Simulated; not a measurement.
# Ba2CaMoO6F, a composed functional: a self-consistent calculation at fixed positions

Program: an electronic-structure code (development build), plane waves with its own PAW datasets. The cell is a crystal's, with a point defect. It was generated, and needn't be a real material.

## Input

Lengths are in Å, energies in eV and positions fractional. Keys for the starting density, mixing and convergence are left out.

```yaml
crystal:
  lattice:
    - [0.012345, 4.332448, 4.33257]
    - [4.343367, 0.011215, 4.3337]
    - [4.351641, 4.341852, 0.002941]
  atoms:
    - { symbol: Ba, position: [0.253386, 0.257408, 0.244769] }
    - { symbol: Ba, position: [0.736419, 0.78768, 0.771838] }
    - { symbol: Ca, position: [0.986557, 0.001077, 0.021787] }
    - { symbol: Mo, position: [0.506031, 0.515777, 0.493081] }
    - { symbol: O, position: [0.713649, 0.278844, 0.291596] }
    - { symbol: O, position: [0.28278, 0.710359, 0.271657] }
    - { symbol: O, position: [0.266659, 0.725905, 0.720024] }
    - { symbol: O, position: [0.732665, 0.27019, 0.722763] }
    - { symbol: O, position: [0.269146, 0.290351, 0.730354] }
    - { symbol: O, position: [0.732742, 0.739206, 0.243887] }
    - { symbol: F, position: [0.227504, 0.805176, 0.403348] }
kpoints:
  mp_grid: { grid: [4, 4, 4], shift: [0.5, 0.0, 0.0] }
magnetization:
  spin_polarized: false
scf:
  occupations: { method: fermi_dirac }
  lower_state_search: "off"
hamiltonian:
  pseudopotentials: { kind: paw }
  xc: { exchange: rpbe, correlation: lda }
basis:
  ecutwfc: 420
```

## Result

- Free energy: -23176.9796 eV per cell, -2106.9981 eV per atom (its zero depends on the PAW datasets)
- Energy extrapolated to zero smearing: -23176.9226 eV per cell
- Valence electrons: 87
- k-points at the start of the run: 32
- Spin: not polarised

Electrons near each atom are the smooth valence density's integral over a sphere (radii in Å: Ba 1.40, Ca 1.40, Mo 1.40, O 0.95, F 0.96). The spheres may overlap, only waves up to 11 Å⁻¹ are summed, and the values aren't ionic charges.

| Atom | Electrons |
|---|---|
| Ba 1 | 7.37 |
| Ba 2 | 7.38 |
| Ca 3 | 8.61 |
| Mo 4 | 14.10 |
| O 5 | 5.76 |
| O 6 | 7.17 |
| O 7 | 5.80 |
| O 8 | 5.70 |
| O 9 | 5.69 |
| O 10 | 5.75 |
| F 11 | 8.01 |

Long-wave Fourier components of the smooth valence density, as its integral over the cell times exp(-iG·r), in electrons:

| h k l | d, Å | Re | Im |
|---|---|---|---|
| 1 1 1 | 5.016 | -16.7 | -1.34 |
| 0 0 1 | 5.011 | -11.7 | -4.70 |
| 0 1 0 | 4.998 | -5.40 | 6.42 |
| 1 0 0 | 4.997 | -7.74 | -4.88 |
| 0 1 1 | 4.341 | 19.1 | -3.90 |
| 1 1 0 | 4.332 | 22.7 | 0.87 |
| 1 0 1 | 4.332 | 13.4 | 5.66 |
| 1 1 2 | 3.074 | 15.1 | 1.69 |
| 1 2 1 | 3.068 | 12.1 | -7.32 |
| 1 0 -1 | 3.065 | 14.0 | 5.25 |
| 2 1 1 | 3.063 | 9.55 | 3.73 |
| 0 1 -1 | 3.062 | 7.89 | -2.56 |
| 1 -1 0 | 3.059 | 7.70 | 0.87 |
| 1 2 2 | 2.621 | -1.56 | 3.15 |

This state isn't known to be the ground state.
